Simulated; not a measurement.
# PtCoF6, r2SCAN: a self-consistent calculation at fixed positions

Program: an electronic-structure code (development build), plane waves with its own PAW datasets. The cell is a slab in vacuum. It was generated, and needn't be a real material.

## Input

Lengths are in Å, energies in eV and positions fractional. Keys for the starting density, mixing and convergence are left out.

```yaml
crystal:
  lattice:
    - [5.038772, 0.0, 0.0]
    - [-2.565252, -4.342265, 0.0]
    - [0.0, 0.0, 20.44207332]
  atoms:
    - { symbol: Pt, position: [0.193512, 0.792107, 0.53035617] }
    - { symbol: Co, position: [0.567552, 0.501854, 0.4158091] }
    - { symbol: F, position: [0.466549, 0.732872, 0.47054236] }
    - { symbol: F, position: [0.877122, 0.500072, 0.46771744] }
    - { symbol: F, position: [0.257444, 0.118664, 0.46938891] }
    - { symbol: F, position: [0.945876, 0.838326, 0.58419091] }
    - { symbol: F, position: [0.48523, 0.063604, 0.58394565] }
    - { symbol: F, position: [0.151891, 0.467082, 0.57671353] }
kpoints:
  mp_grid: { grid: [4, 4, 1], shift: [0.0, 0.5, 0.0] }
magnetization:
  spin_polarized: false
scf:
  occupations: { method: fermi_dirac, width: 0.1017 }
  lower_state_search: "off"
hamiltonian:
  pseudopotentials: { kind: paw }
  xc: r2scan
efield:
  axis: 3
  dipole_correction: true
basis:
  ecutwfc: 500
```

## Result

- Free energy: -22516.9364 eV per cell, -2814.6170 eV per atom (its zero depends on the PAW datasets)
- Energy extrapolated to zero smearing: -22516.7897 eV per cell
- Valence electrons: 77
- k-points at the start of the run: 8
- Spin: not polarised

Electrons near each atom are the smooth valence density's integral over a sphere (radii in Å: Pt 1.40, Co 1.39, F 0.96). The spheres may overlap, only waves up to 11 Å⁻¹ are summed, and the values aren't ionic charges.

| Atom | Electrons |
|---|---|
| Pt 1 | 18.27 |
| Co 2 | 16.43 |
| F 3 | 6.78 |
| F 4 | 6.75 |
| F 5 | 6.75 |
| F 6 | 6.79 |
| F 7 | 6.76 |
| F 8 | 6.75 |

Long-wave Fourier components of the smooth valence density, as the integral over the cell of the density times exp(-iG·r), in electrons:

| h k l | d, Å | Re | Im |
|---|---|---|---|
| 0 0 1 | 20.442 | -70.7 | 1.28 |
| 0 0 2 | 10.221 | 53.6 | -2.05 |
| 0 0 3 | 6.814 | -30.6 | 1.89 |
| 0 0 4 | 5.111 | 7.78 | -0.66 |
| 1 -1 0 | 4.378 | -2.07 | -17.6 |
| 0 1 0 | 4.342 | -10.1 | 16.7 |
| 1 0 0 | 4.338 | -6.98 | -13.5 |
| 1 -1 1 | 4.281 | 1.91 | 6.38 |
| 1 -1 -1 | 4.281 | 4.49 | 26.0 |
| 0 1 1 | 4.247 | 5.85 | -6.00 |
| 0 1 -1 | 4.247 | 11.5 | -26.0 |
| 1 0 1 | 4.244 | 12.0 | 22.7 |
| 1 0 -1 | 4.244 | -0.70 | 4.35 |
| 0 0 5 | 4.088 | 9.64 | -1.43 |

This state isn't known to be the ground state. Spin polarisation was switched off, and a magnetic state may lie much lower.
